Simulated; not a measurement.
# OLu2, a composed functional: a self-consistent calculation at fixed positions

Program: an electronic-structure code (development build), plane waves with its own PAW datasets. The system is an isolated atom, molecule or cluster in a periodic box.

## Input

Lengths are in Å, energies in eV and positions fractional. Keys for the starting density, mixing and convergence are left out.

```yaml
crystal:
  lattice:
    - [11.109444, 0.0, 0.0]
    - [0.0, 11.109444, 0.0]
    - [0.0, 0.0, 11.109444]
  atoms:
    - { symbol: O, position: [0.5, 0.5, 0.5] }
    - { symbol: Lu, position: [0.5, 0.332818909, 0.598505398] }
    - { symbol: Lu, position: [0.5, 0.667181091, 0.598505398] }
kpoints:
  mp_grid: { grid: [1, 1, 1], shift: [0.0, 0.0, 0.0] }
magnetization:
  spin_polarized: false
scf:
  occupations: { method: cold, width: 0.0213 }
  lower_state_search: "off"
hamiltonian:
  pseudopotentials: { kind: paw }
  xc: { exchange: r2scan, correlation: pbesol }
basis:
  ecutwfc: 500
```

## Result

- Free energy: -30076.9871 eV per cell, -10025.6624 eV per atom (its zero depends on the PAW datasets)
- Energy extrapolated to zero smearing: -30076.9871 eV per cell
- Valence electrons: 56
- k-points at the start of the run: 1
- Spin: not polarised

Electrons near each atom are the smooth valence density's integral over a sphere (radii in Å: O 0.95, Lu 1.40). The spheres may overlap, only waves up to 11 Å⁻¹ are summed, and the values aren't ionic charges.

| Atom | Electrons |
|---|---|
| O 1 | 5.64 |
| Lu 2 | 22.65 |
| Lu 3 | 22.65 |

Long-wave Fourier components of the smooth valence density, as its integral over the cell times exp(-iG·r), in electrons:

| h k l | d, Å | Re | Im |
|---|---|---|---|
| 0 0 1 | 11.109 | -45.0 | 27.7 |
| 0 1 0 | 11.109 | -30.0 | 0.00 |
| 1 0 0 | 11.109 | -53.9 | 0.00 |
| 0 1 1 | 7.856 | 24.7 | -13.3 |
| 0 1 -1 | 7.856 | 24.7 | 13.3 |
| 1 0 1 | 7.856 | 43.5 | -26.7 |
| 1 0 -1 | 7.856 | 43.5 | 26.7 |
| 1 1 0 | 7.856 | 29.0 | 0.00 |
| 1 -1 0 | 7.856 | 29.0 | 0.00 |
| 1 1 1 | 6.414 | -24.0 | 12.9 |
| 1 1 -1 | 6.414 | -24.0 | -12.9 |
| 1 -1 1 | 6.414 | -24.0 | 12.9 |
| 1 -1 -1 | 6.414 | -24.0 | -12.9 |
| 0 0 2 | 5.555 | 19.9 | -40.8 |

This state isn't known to be the ground state.
